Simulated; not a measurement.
# Sr4Cu2O6, PBE +U: a self-consistent calculation at fixed positions

Program: an electronic-structure code (development build), plane waves with its own PAW datasets. The cell matches entry 2002247 of the Crystallography Open Database, at 1.030 times its volume per atom.

## Input

Lengths are in Å, energies in eV and positions fractional. Keys for the starting density, mixing and convergence are left out.

```yaml
crystal:
  lattice:
    - [-12.81586181, 3.95142271, 3.52011967]
    - [6.4079309, -1.97571136, 1.76005984]
    - [6.4079309, 1.97571136, -1.76005984]
  atoms:
    - { symbol: Sr, position: [0.25, 0.3524, 0.8524] }
    - { symbol: Sr, position: [0.75, 0.3524, 0.8524] }
    - { symbol: Sr, position: [0.25, 0.6476, 0.1476] }
    - { symbol: Sr, position: [0.75, 0.6476, 0.1476] }
    - { symbol: Cu, position: [0.25, 0.0, 0.5], spin: 1.0 }
    - { symbol: Cu, position: [0.75, 0.0, 0.5], spin: -1.0 }
    - { symbol: O, position: [0.25, 0.154, 0.654] }
    - { symbol: O, position: [0.75, 0.154, 0.654] }
    - { symbol: O, position: [0.25, 0.846, 0.346] }
    - { symbol: O, position: [0.75, 0.846, 0.346] }
    - { symbol: O, position: [0.0, 0.0, 0.0] }
    - { symbol: O, position: [0.5, 0.0, 0.0] }
kpoints:
  mp_grid: { grid: [4, 5, 5], shift: [0.5, 0.5, 0.0] }
magnetization:
  spin_polarized: true
scf:
  occupations: { method: gaussian, width: 0.011 }
hamiltonian:
  pseudopotentials: { kind: paw }
  xc: pbe
  hubbard:
    projectors: all-electron-ortho-atomic
    sites: [{ species: Cu, l: d, u_eff: 5.6 }]
basis:
  ecutwfc: 420
```

## Result

- Free energy: -30839.8057 eV per cell, -2569.9838 eV per atom (its zero depends on the PAW datasets)
- Energy extrapolated to zero smearing: -30839.8057 eV per cell
- Valence electrons: 114
- k-points at the start of the run: 50
- Spin: collinear
- Total spin moment of the cell: about 0.0 μB

Electrons near each atom are the smooth valence density's integral over a sphere (radii in Å: Sr 1.40, Cu 1.40, O 0.95). The spheres may overlap, only waves up to 11 Å⁻¹ are summed, and the values aren't ionic charges. The spin moments are the program's own, from other spheres that don't overlap.

| Atom | Electrons | Spin moment, μB |
|---|---|---|
| Sr 1 | 8.12 | 0.00 |
| Sr 2 | 8.12 | 0.00 |
| Sr 3 | 8.12 | 0.00 |
| Sr 4 | 8.12 | 0.00 |
| Cu 5 | 19.01 | 0.44 |
| Cu 6 | 19.01 | -0.44 |
| O 7 | 5.62 | 0.07 |
| O 8 | 5.62 | -0.07 |
| O 9 | 5.62 | 0.07 |
| O 10 | 5.62 | -0.07 |
| O 11 | 5.66 | 0.00 |
| O 12 | 5.66 | 0.00 |

Long-wave Fourier components of the smooth valence density, as its integral over the cell times exp(-iG·r), in electrons:

| h k l | d, Å | Re | Im |
|---|---|---|---|
| 2 -1 -1 | 6.408 | 29.6 | 0.00 |
| 0 0 1 | 3.776 | -18.7 | 0.00 |
| 2 -1 0 | 3.776 | -18.7 | 0.00 |
| 2 0 -1 | 3.394 | 38.5 | 0.00 |
| 0 1 0 | 3.394 | 38.5 | 0.00 |
| 4 -2 -2 | 3.204 | 7.80 | 0.00 |
| 4 -2 -1 | 2.901 | -19.1 | 0.00 |
| 2 -1 -2 | 2.901 | -19.1 | 0.00 |
| 2 -2 -1 | 2.717 | 35.0 | 0.00 |
| 4 -1 -2 | 2.717 | 35.0 | 0.00 |
| 0 1 -1 | 2.628 | -51.1 | 0.00 |
| 2 0 0 | 2.628 | -51.1 | 0.00 |
| 2 0 -2 | 2.432 | -8.94 | 0.00 |
| 2 -2 0 | 2.432 | -8.94 | 0.00 |

This state isn't known to be the ground state.
